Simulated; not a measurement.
# O2C3NH9, r2SCAN: a self-consistent calculation at fixed positions

Program: an electronic-structure code (development build), plane waves with its own PAW datasets. The system is an isolated atom, molecule or cluster in a periodic box.

## Input

Lengths are in Å, energies in eV and positions fractional. Keys for the starting density, mixing and convergence are left out.

```yaml
crystal:
  lattice:
    - [13.937933, 0.0, 0.0]
    - [0.0, 14.558627, 0.0]
    - [0.0, 0.0, 14.807256]
  atoms:
    - { symbol: O, position: [0.377880509, 0.598114795, 0.478592989] }
    - { symbol: C, position: [0.445207914, 0.588275682, 0.554902165] }
    - { symbol: "N", position: [0.423733498, 0.578222474, 0.39924022] }
    - { symbol: C, position: [0.464367386, 0.485218712, 0.56892441] }
    - { symbol: C, position: [0.534107852, 0.447260198, 0.513300014] }
    - { symbol: O, position: [0.574477813, 0.3617699, 0.546827714] }
    - { symbol: H, position: [0.514063873, 0.614004445, 0.529688582] }
    - { symbol: H, position: [0.424010448, 0.625241847, 0.611115188] }
    - { symbol: H, position: [0.420427434, 0.6382301, 0.355695429] }
    - { symbol: H, position: [0.389043637, 0.536956956, 0.366630489] }
    - { symbol: H, position: [0.478556588, 0.482928602, 0.644304571] }
    - { symbol: H, position: [0.39342528, 0.451350037, 0.561232121] }
    - { symbol: H, position: [0.50348662, 0.43096421, 0.440434507] }
    - { symbol: H, position: [0.594882043, 0.495493107, 0.507180822] }
    - { symbol: H, position: [0.622119491, 0.383279939, 0.587670257] }
kpoints:
  mp_grid: { grid: [1, 1, 1], shift: [0.0, 0.0, 0.0] }
magnetization:
  spin_polarized: false
scf:
  occupations: { method: fermi_dirac, width: 0.0257 }
  lower_state_search: "off"
hamiltonian:
  pseudopotentials: { kind: paw }
  xc: r2scan
basis:
  ecutwfc: 500
```

## Result

- Free energy: -2417.4396 eV per cell, -161.1626 eV per atom (its zero depends on the PAW datasets)
- Energy extrapolated to zero smearing: -2417.4396 eV per cell
- Valence electrons: 38
- k-points at the start of the run: 1
- Spin: not polarised

Electrons near each atom are the smooth valence density's integral over a sphere (radii in Å: O 0.95, C 1.06, N 1.02, H 0.66). The spheres may overlap, only waves up to 11 Å⁻¹ are summed, and the values aren't ionic charges.

| Atom | Electrons |
|---|---|
| O 1 | 5.97 |
| C 2 | 4.71 |
| N 3 | 5.66 |
| C 4 | 4.83 |
| C 5 | 4.83 |
| O 6 | 5.97 |
| H 7 | 0.89 |
| H 8 | 0.96 |
| H 9 | 0.86 |
| H 10 | 1.21 |
| H 11 | 0.83 |
| H 12 | 0.86 |
| H 13 | 0.79 |
| H 14 | 0.89 |
| H 15 | 1.11 |

Long-wave Fourier components of the smooth valence density, as its integral over the cell times exp(-iG·r), in electrons:

| h k l | d, Å | Re | Im |
|---|---|---|---|
| 0 0 1 | 14.807 | -33.9 | 1.94 |
| 0 1 0 | 14.559 | -31.3 | 2.35 |
| 1 0 0 | 13.938 | -32.8 | -5.99 |
| 0 1 1 | 10.381 | 31.2 | -3.11 |
| 0 1 -1 | 10.381 | 24.7 | -0.17 |
| 1 0 1 | 10.149 | 26.9 | 2.85 |
| 1 0 -1 | 10.149 | 31.7 | 7.05 |
| 1 1 0 | 10.068 | 34.5 | 4.06 |
| 1 -1 0 | 10.068 | 19.8 | 7.01 |
| 1 1 1 | 8.326 | -31.7 | -2.28 |
| 1 1 -1 | 8.326 | -29.9 | -5.19 |
| 1 -1 1 | 8.326 | -13.2 | -3.65 |
| 1 -1 -1 | 8.326 | -22.0 | -7.32 |
| 0 0 2 | 7.404 | 23.9 | -4.09 |

This state isn't known to be the ground state.
